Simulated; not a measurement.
# VRh2SnH, PBE: a self-consistent calculation at fixed positions

Program: an electronic-structure code (development build), plane waves with its own PAW datasets. The cell is a crystal's, with a point defect. It was generated, and needn't be a real material.

## Input

Lengths are in Å, energies in eV and positions fractional. Keys for the starting density, mixing and convergence are left out.

```yaml
crystal:
  lattice:
    - [0.003732, 3.28708, 3.279461]
    - [3.289021, 0.003498, 3.279696]
    - [3.292999, 3.291292, -0.00048]
  atoms:
    - { symbol: V, position: [0.462708, 0.550849, 0.508819] }
    - { symbol: Rh, position: [0.262649, 0.289624, 0.218235] }
    - { symbol: Rh, position: [0.791933, 0.739237, 0.74007] }
    - { symbol: Sn, position: [0.031531, 0.065755, 0.935939] }
    - { symbol: H, position: [0.667196, 0.848063, 0.371365] }
kpoints:
  mp_grid: { grid: [5, 5, 5], shift: [0.5, 0.5, 0.0] }
magnetization:
  spin_polarized: false
scf:
  occupations: { method: fermi_dirac }
  lower_state_search: "off"
hamiltonian:
  pseudopotentials: { kind: paw }
  xc: pbe
basis:
  ecutwfc: 420
```

## Result

- Free energy: -21758.1536 eV per cell, -4351.6307 eV per atom (its zero depends on the PAW datasets)
- Energy extrapolated to zero smearing: -21758.0464 eV per cell
- Valence electrons: 62
- k-points at the start of the run: 63
- Spin: not polarised

Electrons near each atom are the smooth valence density's integral over a sphere (radii in Å: V 1.40, Rh 1.40, Sn 1.40, H 0.66). The spheres may overlap, only waves up to 11 Å⁻¹ are summed, and the values aren't ionic charges.

| Atom | Electrons |
|---|---|
| V 1 | 12.07 |
| Rh 2 | 16.21 |
| Rh 3 | 16.31 |
| Sn 4 | 12.38 |
| H 5 | 0.71 |

Long-wave Fourier components of the smooth valence density, as the integral over the cell of the density times exp(-iG·r), in electrons:

| h k l | d, Å | Re | Im |
|---|---|---|---|
| 0 0 1 | 3.797 | 0.52 | 4.03 |
| 1 1 1 | 3.796 | 0.46 | -0.15 |
| 0 1 0 | 3.791 | -3.83 | 0.11 |
| 1 0 0 | 3.791 | 2.07 | -3.91 |
| 0 1 1 | 3.289 | -5.85 | -5.02 |
| 1 0 1 | 3.287 | -4.83 | 4.15 |
| 1 1 0 | 3.280 | -6.94 | 0.20 |
| 1 1 2 | 2.328 | 29.1 | -0.60 |
| 1 0 -1 | 2.323 | 27.1 | -7.08 |
| 1 -1 0 | 2.322 | 27.9 | 4.02 |
| 1 2 1 | 2.322 | 26.8 | -9.63 |
| 0 1 -1 | 2.322 | 25.8 | -9.92 |
| 2 1 1 | 2.322 | 27.5 | -6.59 |
| 0 1 2 | 1.984 | -0.36 | 4.66 |

This state isn't known to be the ground state.
